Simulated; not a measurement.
# Al2V4O8, PBE +U: a self-consistent calculation at fixed positions

Program: an electronic-structure code (development build), plane waves with its own PAW datasets. The cell matches entry 9012337 of the Crystallography Open Database, at 1.036 times its volume per atom.

## Input

Lengths are in Å, energies in eV and positions fractional. Keys for the starting density, mixing and convergence are left out.

```yaml
crystal:
  lattice:
    - [0.0, 4.14451099, 4.14451099]
    - [4.14451099, 0.0, 4.14451099]
    - [4.14451099, 4.14451099, 0.0]
  atoms:
    - { symbol: Al, position: [0.0, 0.0, 0.0] }
    - { symbol: Al, position: [0.25, 0.25, 0.25] }
    - { symbol: V, position: [0.625, 0.625, 0.625], spin: 2.0 }
    - { symbol: V, position: [0.125, 0.625, 0.625], spin: 2.0 }
    - { symbol: V, position: [0.625, 0.625, 0.125], spin: 2.0 }
    - { symbol: V, position: [0.625, 0.125, 0.625], spin: 2.0 }
    - { symbol: O, position: [0.376, 0.376, 0.376] }
    - { symbol: O, position: [0.378, 0.874, 0.874] }
    - { symbol: O, position: [0.376, 0.376, 0.872] }
    - { symbol: O, position: [0.874, 0.378, 0.874] }
    - { symbol: O, position: [0.872, 0.376, 0.376] }
    - { symbol: O, position: [0.874, 0.874, 0.874] }
    - { symbol: O, position: [0.376, 0.872, 0.376] }
    - { symbol: O, position: [0.874, 0.874, 0.378] }
kpoints:
  mp_grid: { grid: [4, 4, 4], shift: [0.0, 0.0, 0.0] }
magnetization:
  spin_polarized: true
scf:
  occupations: { method: fermi_dirac, width: 0.0111 }
hamiltonian:
  pseudopotentials: { kind: paw }
  xc: pbe
  hubbard:
    projectors: all-electron-ortho-atomic
    sites: [{ species: V, l: d, u_eff: 5.34 }]
basis:
  ecutwfc: 420
```

## Result

- Free energy: -17266.2207 eV per cell, -1233.3015 eV per atom (its zero depends on the PAW datasets)
- Energy extrapolated to zero smearing: -17266.2207 eV per cell
- Valence electrons: 106
- k-points at the start of the run: 36 (the crystal's symmetry wasn't imposed)
- Spin: collinear
- Total spin moment of the cell: about 0.0 μB

Electrons near each atom are the smooth valence density's integral over a sphere (radii in Å: Al 1.40, V 1.40, O 0.95). The spheres may overlap, only waves up to 11 Å⁻¹ are summed, and the values aren't ionic charges. The spin moments are the program's own, from other spheres that don't overlap.

| Atom | Electrons | Spin moment, μB |
|---|---|---|
| Al 1 | 3.85 | 0.00 |
| Al 2 | 3.85 | 0.00 |
| V 3 | 12.50 | -1.62 |
| V 4 | 12.75 | -2.13 |
| V 5 | 12.75 | 2.13 |
| V 6 | 12.50 | 1.62 |
| O 7 | 5.84 | -0.01 |
| O 8 | 5.84 | -0.01 |
| O 9 | 5.84 | 0.01 |
| O 10 | 5.84 | 0.01 |
| O 11 | 5.84 | -0.01 |
| O 12 | 5.84 | -0.01 |
| O 13 | 5.84 | 0.01 |
| O 14 | 5.84 | 0.01 |

Long-wave Fourier components of the smooth valence density, as its integral over the cell times exp(-iG·r), in electrons:

| h k l | d, Å | Re | Im |
|---|---|---|---|
| 0 0 1 | 4.786 | -13.7 | 13.7 |
| 0 1 0 | 4.786 | -13.9 | 13.9 |
| 1 0 0 | 4.786 | -13.7 | 13.7 |
| 1 1 1 | 4.786 | -13.9 | -13.9 |
| 1 0 1 | 4.144 | 0.00 | 0.47 |
| 0 1 -1 | 2.931 | 0.69 | 0.00 |
| 1 0 -1 | 2.931 | 0.43 | 0.00 |
| 1 1 2 | 2.931 | 0.77 | 0.00 |
| 1 2 1 | 2.931 | 1.20 | 0.00 |
| 1 -1 0 | 2.931 | 0.77 | 0.00 |
| 2 1 1 | 2.931 | 0.69 | 0.00 |
| 1 1 -1 | 2.499 | 10.5 | -10.5 |
| 1 2 0 | 2.499 | 10.2 | 10.2 |
| 2 1 0 | 2.499 | 10.5 | 10.5 |

This state isn't known to be the ground state.
